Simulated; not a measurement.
# Eu3Ga4Ni4, PBE: a self-consistent calculation at fixed positions

Program: an electronic-structure code (development build), plane waves with its own PAW datasets. The cell is strained, with displaced atoms. It was generated, and needn't be a real material.

## Input

Lengths are in Å, energies in eV and positions fractional. Keys for the starting density, mixing and convergence are left out.

```yaml
crystal:
  lattice:
    - [-3.838606, 3.661122, 3.68928]
    - [3.845422, -3.876711, 3.911685]
    - [3.808186, 3.84629, -3.904869]
  atoms:
    - { symbol: Eu, position: [0.003584, 0.503103, 0.506317] }
    - { symbol: Eu, position: [0.509232, 0.00712, 0.498187] }
    - { symbol: Eu, position: [0.489178, 0.484942, 0.995501] }
    - { symbol: Ga, position: [0.578146, 0.582571, 0.575919] }
    - { symbol: Ga, position: [0.416945, 0.00911, 0.007979] }
    - { symbol: Ga, position: [0.01344, 0.012885, 0.430061] }
    - { symbol: Ga, position: [0.99264, 0.415706, 0.990411] }
    - { symbol: Ni, position: [0.244783, 0.252283, 0.249232] }
    - { symbol: Ni, position: [0.753479, 0.010155, 0.009898] }
    - { symbol: Ni, position: [0.989359, 0.995451, 0.74693] }
    - { symbol: Ni, position: [0.998056, 0.760245, 0.995716] }
kpoints:
  mp_grid: { grid: [4, 4, 4], shift: [0.5, 0.5, 0.5] }
magnetization:
  spin_polarized: false
scf:
  occupations: { method: fermi_dirac }
  lower_state_search: "off"
hamiltonian:
  pseudopotentials: { kind: paw }
  xc: pbe
basis:
  ecutwfc: 420
```

## Result

- Free energy: -64775.3759 eV per cell, -5888.6705 eV per atom (its zero depends on the PAW datasets)
- Energy extrapolated to zero smearing: -64774.0488 eV per cell
- Valence electrons: 175
- k-points at the start of the run: 32
- Spin: not polarised

Electrons near each atom are the smooth valence density's integral over a sphere (radii in Å: Eu 1.40, Ga 1.40, Ni 1.38). The spheres may overlap, only waves up to 11 Å⁻¹ are summed, and the values aren't ionic charges.

| Atom | Electrons |
|---|---|
| Eu 1 | 14.74 |
| Eu 2 | 14.75 |
| Eu 3 | 14.75 |
| Ga 4 | 12.22 |
| Ga 5 | 12.20 |
| Ga 6 | 12.11 |
| Ga 7 | 12.07 |
| Ni 8 | 17.75 |
| Ni 9 | 17.66 |
| Ni 10 | 17.69 |
| Ni 11 | 17.61 |

Long-wave Fourier components of the smooth valence density, as its integral over the cell times exp(-iG·r), in electrons:

| h k l | d, Å | Re | Im |
|---|---|---|---|
| 0 1 -1 | 5.494 | 23.5 | -0.32 |
| 0 1 0 | 5.394 | 22.9 | -3.97 |
| 1 0 -1 | 5.386 | 22.5 | -2.32 |
| 1 -1 0 | 5.378 | 22.7 | 0.63 |
| 0 0 1 | 5.335 | 21.1 | 0.70 |
| 1 0 0 | 5.189 | 22.7 | 0.12 |
| 1 -1 -1 | 3.827 | -1.85 | -1.86 |
| 1 1 -1 | 3.796 | 2.19 | 1.14 |
| 1 -1 1 | 3.749 | -0.47 | -1.26 |
| 0 2 -1 | 3.164 | -11.3 | -6.60 |
| 1 1 -2 | 3.152 | -11.4 | 11.5 |
| 1 -2 0 | 3.150 | -13.5 | 9.51 |
| 1 -2 1 | 3.147 | -12.1 | 11.4 |
| 1 0 -2 | 3.130 | -13.1 | 10.2 |

This state isn't known to be the ground state.
